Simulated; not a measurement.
# TlCs2F6Bi, PBE: a self-consistent calculation at fixed positions

Program: an electronic-structure code (development build), plane waves with its own PAW datasets. The cell is strained, with displaced atoms. It was generated, and needn't be a real material.

## Input

Lengths are in Å, energies in eV and positions fractional. Keys for the starting density, mixing and convergence are left out.

```yaml
crystal:
  lattice:
    - [0.184035, 4.903131, 4.610637]
    - [5.131571, 0.143564, 4.651108]
    - [5.025713, 4.837745, 0.249422]
  atoms:
    - { symbol: Tl, position: [0.513525, 0.509838, 0.491148] }
    - { symbol: Cs, position: [0.245798, 0.23506, 0.253275] }
    - { symbol: Cs, position: [0.732054, 0.752157, 0.762699] }
    - { symbol: F, position: [0.738063, 0.235389, 0.215541] }
    - { symbol: F, position: [0.207889, 0.778812, 0.246472] }
    - { symbol: F, position: [0.221309, 0.768986, 0.769701] }
    - { symbol: F, position: [0.788419, 0.220045, 0.761226] }
    - { symbol: F, position: [0.228207, 0.234189, 0.766961] }
    - { symbol: F, position: [0.733492, 0.818316, 0.210029] }
    - { symbol: Bi, position: [0.007149, 0.995295, 0.979928] }
kpoints:
  mp_grid: { grid: [4, 4, 4], shift: [0.0, 0.0, 0.0] }
magnetization:
  spin_polarized: false
scf:
  occupations: { method: fermi_dirac }
  lower_state_search: "off"
hamiltonian:
  pseudopotentials: { kind: paw }
  xc: pbe
basis:
  ecutwfc: 420
```

## Result

- Free energy: -40039.0184 eV per cell, -4003.9018 eV per atom (its zero depends on the PAW datasets)
- Energy extrapolated to zero smearing: -40039.0184 eV per cell
- Valence electrons: 88
- k-points at the start of the run: 36
- Spin: not polarised

Electrons near each atom are the smooth valence density's integral over a sphere (radii in Å: Tl 1.40, Cs 1.40, F 0.96, Bi 1.40). The spheres may overlap, only waves up to 11 Å⁻¹ are summed, and the values aren't ionic charges.

| Atom | Electrons |
|---|---|
| Tl 1 | 11.20 |
| Cs 2 | 6.69 |
| Cs 3 | 6.68 |
| F 4 | 6.66 |
| F 5 | 6.68 |
| F 6 | 6.70 |
| F 7 | 6.72 |
| F 8 | 6.73 |
| F 9 | 6.75 |
| Bi 10 | 12.95 |

Long-wave Fourier components of the smooth valence density, as its integral over the cell times exp(-iG·r), in electrons:

| h k l | d, Å | Re | Im |
|---|---|---|---|
| 1 1 1 | 5.712 | 6.63 | 2.63 |
| 0 1 0 | 5.481 | 9.26 | 0.39 |
| 1 0 0 | 5.428 | 5.03 | 0.46 |
| 0 0 1 | 5.314 | 6.77 | 1.05 |
| 0 1 1 | 4.979 | 23.0 | -0.10 |
| 1 0 1 | 4.795 | 22.5 | 5.21 |
| 1 1 0 | 4.497 | 22.9 | -0.51 |
| 1 1 2 | 3.478 | 13.7 | 1.17 |
| 1 2 1 | 3.443 | 14.0 | 0.60 |
| 1 -1 0 | 3.430 | 13.0 | 0.81 |
| 2 1 1 | 3.355 | 12.3 | 1.65 |
| 1 0 -1 | 3.241 | 11.4 | -2.74 |
| 0 1 -1 | 3.210 | 12.8 | 0.41 |
| 1 2 2 | 3.042 | -2.02 | 1.67 |

This state isn't known to be the ground state.
